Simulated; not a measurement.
# AuLi2Sb, r2SCAN with spin-orbit coupling: a self-consistent calculation at fixed positions

Program: an electronic-structure code (development build), plane waves with its own PAW datasets. The cell matches entry 1510216 of the Crystallography Open Database, at 0.987 times its volume per atom.

## Input

Lengths are in Å, energies in eV and positions fractional. Keys for the starting density, mixing and convergence are left out.

```yaml
crystal:
  lattice:
    - [0.0, 3.20723, 3.20723]
    - [3.20723, 0.0, 3.20723]
    - [3.20723, 3.20723, 0.0]
  atoms:
    - { symbol: Au, position: [0.75, 0.75, 0.75] }
    - { symbol: Li, position: [0.5, 0.5, 0.5] }
    - { symbol: Sb, position: [0.0, 0.0, 0.0] }
    - { symbol: Li, position: [0.25, 0.25, 0.25] }
kpoints:
  mp_grid: { grid: [5, 5, 5], shift: [0.0, 0.0, 0.0] }
magnetization:
  noncollinear: true
  spin_orbit: true
scf:
  occupations: { method: gaussian, width: 0.1735 }
hamiltonian:
  pseudopotentials: { kind: paw_fr }
  xc: r2scan
basis:
  ecutwfc: 500
```

## Result

- Free energy: -20039.3701 eV per cell, -5009.8425 eV per atom (its zero depends on the PAW datasets)
- Energy extrapolated to zero smearing: -20039.3669 eV per cell
- Valence electrons: 40
- k-points at the start of the run: 10
- Spin: spinor wavefunctions, with every site's spin moment under 0.01 μB

Electrons near each atom are the smooth valence density's integral over a sphere (radii in Å: Au 1.40, Li 1.40, Sb 1.40). The spheres may overlap, only waves up to 11 Å⁻¹ are summed, and the values aren't ionic charges.

| Atom | Electrons |
|---|---|
| Au 1 | 17.99 |
| Li 2 | 2.75 |
| Sb 3 | 13.28 |
| Li 4 | 2.77 |

Long-wave Fourier components of the smooth valence density, as its integral over the cell times exp(-iG·r), in electrons:

| h k l | d, Å | Re | Im |
|---|---|---|---|
| 0 1 0 | 3.703 | 8.32 | 11.7 |
| 1 0 0 | 3.703 | 8.32 | 11.7 |
| 0 0 1 | 3.703 | 8.32 | 11.7 |
| 1 1 1 | 3.703 | 8.32 | -11.7 |
| 0 1 1 | 3.207 | -3.00 | 0.00 |
| 1 0 1 | 3.207 | -3.00 | 0.00 |
| 1 1 0 | 3.207 | -3.00 | 0.00 |
| 1 -1 0 | 2.268 | 18.4 | 0.00 |
| 0 1 -1 | 2.268 | 18.4 | 0.00 |
| 1 0 -1 | 2.268 | 18.4 | 0.00 |
| 1 1 2 | 2.268 | 18.4 | 0.00 |
| 1 2 1 | 2.268 | 18.4 | 0.00 |
| 2 1 1 | 2.268 | 18.4 | 0.00 |
| 0 1 2 | 1.934 | 4.13 | -5.12 |

This state isn't known to be the ground state.
